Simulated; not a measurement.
# O2Bi2F2Sr2, B3LYP: a self-consistent calculation at fixed positions

Program: an electronic-structure code (development build), plane waves with its own PAW datasets. The cell is a known structure type with other elements put in, then strained and with its atoms displaced. It was generated, and needn't be a real material.

## Input

Lengths are in Å, energies in eV and positions fractional. Keys for the starting density, mixing and convergence are left out.

```yaml
crystal:
  lattice:
    - [2.755977, 2.65811, 0.019891]
    - [2.837846, -2.73998, -0.006939]
    - [-0.032839, -0.068025, -14.227286]
  atoms:
    - { symbol: O, position: [0.307007, 0.238321, 0.989993] }
    - { symbol: O, position: [0.713048, 0.790532, 0.014978] }
    - { symbol: Bi, position: [0.227747, 0.809741, 0.907986] }
    - { symbol: Bi, position: [0.715863, 0.253895, 0.096213] }
    - { symbol: F, position: [0.315331, 0.218929, 0.49273] }
    - { symbol: F, position: [0.771217, 0.747998, 0.484337] }
    - { symbol: Sr, position: [0.238274, 0.765599, 0.601475] }
    - { symbol: Sr, position: [0.677441, 0.262999, 0.376676] }
kpoints:
  mp_grid: { grid: [3, 3, 1], shift: [0, 0, 0] }
magnetization:
  spin_polarized: false
scf:
  occupations: { method: gaussian, width: 0.0696 }
hamiltonian:
  pseudopotentials: { kind: paw }
  xc: b3lyp
basis:
  ecutwfc: 420
```

## Result

The hybrid ran on the mesh above. Its free energy and density were then corrected to a 5×5×2 mesh, by adding the change that a BLYP run showed between the two meshes.

- Free energy: -34697.7944 eV per cell, -4337.2243 eV per atom (its zero depends on the PAW datasets)
- Valence electrons: 76
- k-points at the start of the run: 5
- Spin: not polarised

Electrons near each atom are the smooth valence density's integral over a sphere (radii in Å: O 0.95, Bi 1.40, F 0.96, Sr 1.40). The spheres may overlap, only waves up to 11 Å⁻¹ are summed, and the values aren't ionic charges.

| Atom | Electrons |
|---|---|
| O 1 | 5.72 |
| O 2 | 5.66 |
| Bi 3 | 12.66 |
| Bi 4 | 12.70 |
| F 5 | 6.78 |
| F 6 | 6.75 |
| Sr 7 | 7.98 |
| Sr 8 | 8.05 |

Long-wave Fourier components of the smooth valence density, as its integral over the cell times exp(-iG·r), in electrons:

| h k l | d, Å | Re | Im |
|---|---|---|---|
| 0 0 1 | 14.227 | 7.62 | -2.49 |
| 0 0 2 | 7.113 | 37.0 | 1.67 |
| 0 0 3 | 4.742 | 0.24 | -1.65 |
| 0 1 0 | 3.942 | 6.28 | -0.76 |
| 1 0 0 | 3.826 | -7.48 | -0.03 |
| 0 1 1 | 3.803 | -13.6 | 1.43 |
| 0 1 -1 | 3.795 | 19.9 | -3.76 |
| 1 0 -1 | 3.705 | -18.6 | -3.47 |
| 1 0 1 | 3.686 | 17.8 | 4.23 |
| 0 0 4 | 3.557 | -2.18 | 0.72 |
| 0 1 2 | 3.454 | -0.88 | 3.67 |
| 0 1 -2 | 3.443 | 8.73 | -0.68 |
| 1 0 -2 | 3.384 | -11.4 | -1.50 |
| 1 0 2 | 3.355 | 2.64 | -1.31 |

This state isn't known to be the ground state.
